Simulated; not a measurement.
# DyAu3B, a composed functional: a self-consistent calculation at fixed positions

Program: an electronic-structure code (development build), plane waves with its own PAW datasets. The cell is a known structure type with other elements put in, at an estimated volume. It was generated, and needn't be a real material.

## Input

Lengths are in Å, energies in eV and positions fractional. Keys for the starting density, mixing and convergence are left out.

```yaml
crystal:
  lattice:
    - [4.333069, 0.0, 0.0]
    - [0.0, 4.333069, 0.0]
    - [0.0, 0.0, 4.333069]
  atoms:
    - { symbol: Dy, position: [0.0, 0.0, 0.0] }
    - { symbol: Au, position: [0.0, 0.5, 0.5] }
    - { symbol: Au, position: [0.5, 0.0, 0.5] }
    - { symbol: Au, position: [0.5, 0.5, 0.0] }
    - { symbol: B, position: [0.5, 0.5, 0.5] }
kpoints:
  mp_grid: { grid: [4, 4, 4], shift: [0.0, 0.0, 0.0] }
magnetization:
  spin_polarized: false
scf:
  occupations: { method: fermi_dirac }
  lower_state_search: standard
hamiltonian:
  pseudopotentials: { kind: paw }
  xc: { exchange: r2scan, correlation: pbe }
basis:
  ecutwfc: 500
```

## Result

- Free energy: -50254.4246 eV per cell, -10050.8849 eV per atom (its zero depends on the PAW datasets)
- Energy extrapolated to zero smearing: -50254.2369 eV per cell
- Valence electrons: 80
- k-points at the start of the run: 36 (the crystal's symmetry wasn't imposed)
- Spin: not polarised

Electrons near each atom are the smooth valence density's integral over a sphere (radii in Å: Dy 1.40, Au 1.40, B 1.15). The spheres may overlap, only waves up to 11 Å⁻¹ are summed, and the values aren't ionic charges.

| Atom | Electrons |
|---|---|
| Dy 1 | 17.89 |
| Au 2 | 18.15 |
| Au 3 | 18.15 |
| Au 4 | 18.15 |
| B 5 | 3.28 |

Long-wave Fourier components of the smooth valence density, as its integral over the cell times exp(-iG·r), in electrons:

| h k l | d, Å | Re | Im |
|---|---|---|---|
| 0 0 1 | 4.333 | -1.47 | 0.00 |
| 0 1 0 | 4.333 | -1.47 | 0.00 |
| 1 0 0 | 4.333 | -1.47 | 0.00 |
| 0 1 1 | 3.064 | 2.28 | 0.00 |
| 0 1 -1 | 3.064 | 2.28 | 0.00 |
| 1 0 1 | 3.064 | 2.28 | 0.00 |
| 1 0 -1 | 3.064 | 2.28 | 0.00 |
| 1 1 0 | 3.064 | 2.28 | 0.00 |
| 1 -1 0 | 3.064 | 2.28 | 0.00 |
| 1 1 1 | 2.502 | 39.1 | 0.00 |
| 1 1 -1 | 2.502 | 39.1 | 0.00 |
| 1 -1 1 | 2.502 | 39.1 | 0.00 |
| 1 -1 -1 | 2.502 | 39.1 | 0.00 |
| 0 0 2 | 2.167 | 34.2 | 0.00 |

This state isn't known to be the ground state.
